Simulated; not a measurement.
# O10RbNb3Sr2, PBE: a self-consistent calculation at fixed positions

Program: an electronic-structure code (development build), plane waves with its own PAW datasets. The cell is strained, with displaced atoms. It was generated, and needn't be a real material.

## Input

Lengths are in Å, energies in eV and positions fractional. Keys for the starting density, mixing and convergence are left out.

```yaml
crystal:
  lattice:
    - [3.8386251, -0.09104309, 0.03256285]
    - [-0.09104309, 3.81752222, -0.01784268]
    - [0.12768778, -0.069966, 15.04102706]
  atoms:
    - { symbol: O, position: [0.00465649, 0.49464407, 0.26517727] }
    - { symbol: O, position: [0.49821688, 0.00085832, 0.2659284] }
    - { symbol: O, position: [0.00219607, 0.49952675, 0.73477084] }
    - { symbol: O, position: [0.50053222, 0.00095008, 0.73469289] }
    - { symbol: O, position: [0.99141346, 0.99789552, 0.39915687] }
    - { symbol: O, position: [0.99411576, 0.99315652, 0.59955739] }
    - { symbol: Rb, position: [0.50320412, 0.50523249, 0.50033062] }
    - { symbol: O, position: [0.99634402, 0.50693417, 0.99989256] }
    - { symbol: O, position: [0.5006232, 0.00823518, 0.00141783] }
    - { symbol: Nb, position: [0.99745313, 0.00036049, 0.99786527] }
    - { symbol: Nb, position: [0.00351621, 0.00047798, 0.28958804] }
    - { symbol: Nb, position: [0.00237367, 0.0024169, 0.71282095] }
    - { symbol: Sr, position: [0.49198555, 0.49672434, 0.14584893] }
    - { symbol: Sr, position: [0.49949693, 0.49640414, 0.85391298] }
    - { symbol: O, position: [0.99831336, 0.99910911, 0.12877348] }
    - { symbol: O, position: [0.00053987, 0.99990505, 0.86955399] }
kpoints:
  mp_grid: { grid: [5, 5, 2], shift: [0.0, 0.0, 0.0] }
magnetization:
  spin_polarized: false
scf:
  occupations: { method: cold, width: 0.1191 }
  lower_state_search: "off"
hamiltonian:
  pseudopotentials: { kind: paw }
  xc: pbe
basis:
  ecutwfc: 420
```

## Result

- Free energy: -29705.4377 eV per cell, -1856.5899 eV per atom (its zero depends on the PAW datasets)
- Energy extrapolated to zero smearing: -29705.4377 eV per cell
- Valence electrons: 128
- k-points at the start of the run: 26
- Spin: not polarised

Electrons near each atom are the smooth valence density's integral over a sphere (radii in Å: O 0.95, Rb 1.40, Nb 1.40, Sr 1.40). The spheres may overlap, only waves up to 11 Å⁻¹ are summed, and the values aren't ionic charges.

| Atom | Electrons |
|---|---|
| O 1 | 5.84 |
| O 2 | 5.83 |
| O 3 | 5.85 |
| O 4 | 5.84 |
| O 5 | 5.89 |
| O 6 | 5.81 |
| Rb 7 | 7.45 |
| O 8 | 5.88 |
| O 9 | 5.86 |
| Nb 10 | 12.66 |
| Nb 11 | 12.98 |
| Nb 12 | 12.79 |
| Sr 13 | 8.09 |
| Sr 14 | 8.10 |
| O 15 | 5.73 |
| O 16 | 5.76 |

Long-wave Fourier components of the smooth valence density, as its integral over the cell times exp(-iG·r), in electrons:

| h k l | d, Å | Re | Im |
|---|---|---|---|
| 0 0 1 | 15.039 | 17.7 | 0.18 |
| 0 0 2 | 7.519 | -13.9 | 0.50 |
| 0 0 3 | 5.013 | 15.2 | -0.12 |
| 1 0 0 | 3.835 | 28.1 | -0.01 |
| 0 1 0 | 3.814 | 28.1 | -0.22 |
| 0 0 4 | 3.760 | 23.2 | -0.52 |
| 1 0 1 | 3.731 | 0.91 | -0.12 |
| 0 1 -1 | 3.705 | 1.29 | -0.60 |
| 1 0 -1 | 3.701 | 1.56 | -0.45 |
| 0 1 1 | 3.689 | 1.04 | -0.47 |
| 1 0 2 | 3.440 | -5.65 | 1.55 |
| 0 1 -2 | 3.414 | -5.55 | 0.22 |
| 1 0 -2 | 3.393 | -5.17 | 0.57 |
| 0 1 2 | 3.390 | -5.19 | 1.00 |

This state isn't known to be the ground state.
